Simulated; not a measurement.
# Zr4Se2I11Cl, PBE: a self-consistent calculation at fixed positions

Program: an electronic-structure code (development build), plane waves with its own PAW datasets. The cell is a crystal's, with a point defect. It was generated, and needn't be a real material.

## Input

Lengths are in Å, energies in eV and positions fractional. Keys for the starting density, mixing and convergence are left out.

```yaml
crystal:
  lattice:
    - [-5.269809, 0.0786, 5.175963]
    - [5.383412, -0.054392, 5.289566]
    - [-0.132992, 10.492353, 0.024207]
  atoms:
    - { symbol: Zr, position: [0.003591, 0.497153, 0.231695] }
    - { symbol: Zr, position: [0.525566, 0.998952, 0.735402] }
    - { symbol: Zr, position: [0.986648, 0.49891, 0.76218] }
    - { symbol: Zr, position: [0.534794, 0.991402, 0.249174] }
    - { symbol: Se, position: [0.975417, 0.98657, 0.01677] }
    - { symbol: Se, position: [0.491101, 0.494241, 0.483117] }
    - { symbol: I, position: [0.245976, 0.726468, 0.506611] }
    - { symbol: I, position: [0.756927, 0.257614, 0.989421] }
    - { symbol: I, position: [0.026258, 0.95334, 0.24934] }
    - { symbol: I, position: [0.510447, 0.528843, 0.727671] }
    - { symbol: I, position: [0.214304, 0.775651, 0.008467] }
    - { symbol: Cl, position: [0.752424, 0.255232, 0.504911] }
    - { symbol: I, position: [0.994779, 0.975158, 0.762852] }
    - { symbol: I, position: [0.519169, 0.50389, 0.255116] }
    - { symbol: I, position: [0.249126, 0.245367, 0.003151] }
    - { symbol: I, position: [0.751472, 0.761275, 0.505643] }
    - { symbol: I, position: [0.228658, 0.264187, 0.493163] }
    - { symbol: I, position: [0.747981, 0.778567, 0.004028] }
kpoints:
  mp_grid: { grid: [3, 3, 2], shift: [0.0, 0.0, 0.0] }
magnetization:
  spin_polarized: false
scf:
  occupations: { method: fermi_dirac, width: 0.0383 }
  lower_state_search: "off"
hamiltonian:
  pseudopotentials: { kind: paw }
  xc: pbe
basis:
  ecutwfc: 420
```

## Result

- Free energy: -111378.7873 eV per cell, -6187.7104 eV per atom (its zero depends on the PAW datasets)
- Energy extrapolated to zero smearing: -111378.6865 eV per cell
- Valence electrons: 274
- k-points at the start of the run: 10
- Spin: not polarised

Electrons near each atom are the smooth valence density's integral over a sphere (radii in Å: Zr 1.40, Se 1.40, I 1.40, Cl 1.28). The spheres may overlap, only waves up to 11 Å⁻¹ are summed, and the values aren't ionic charges.

| Atom | Electrons |
|---|---|
| Zr 1 | 9.69 |
| Zr 2 | 9.67 |
| Zr 3 | 9.67 |
| Zr 4 | 9.68 |
| Se 5 | 15.67 |
| Se 6 | 15.34 |
| I 7 | 15.10 |
| I 8 | 15.08 |
| I 9 | 15.13 |
| I 10 | 15.11 |
| I 11 | 15.19 |
| Cl 12 | 6.13 |
| I 13 | 15.09 |
| I 14 | 15.14 |
| I 15 | 15.06 |
| I 16 | 15.05 |
| I 17 | 15.07 |
| I 18 | 15.24 |

Long-wave Fourier components of the smooth valence density, as its integral over the cell times exp(-iG·r), in electrons:

| h k l | d, Å | Re | Im |
|---|---|---|---|
| 0 0 1 | 10.490 | 9.18 | -3.18 |
| 0 1 0 | 7.545 | 1.54 | 19.6 |
| 1 0 0 | 7.384 | 6.79 | -1.77 |
| 0 1 -1 | 6.167 | 36.2 | -8.08 |
| 1 0 1 | 6.099 | 31.0 | 11.5 |
| 0 1 1 | 6.084 | 36.9 | -7.13 |
| 1 0 -1 | 5.979 | 40.4 | 11.5 |
| 1 -1 0 | 5.324 | 55.2 | -0.16 |
| 0 0 2 | 5.245 | 39.3 | -5.44 |
| 1 1 0 | 5.232 | 37.8 | 9.66 |
| 1 -1 1 | 4.797 | -14.6 | -11.6 |
| 1 -1 -1 | 4.700 | -3.97 | -4.59 |
| 1 1 1 | 4.691 | 7.77 | -0.24 |
| 1 1 -1 | 4.672 | 3.93 | 3.00 |

This state isn't known to be the ground state.
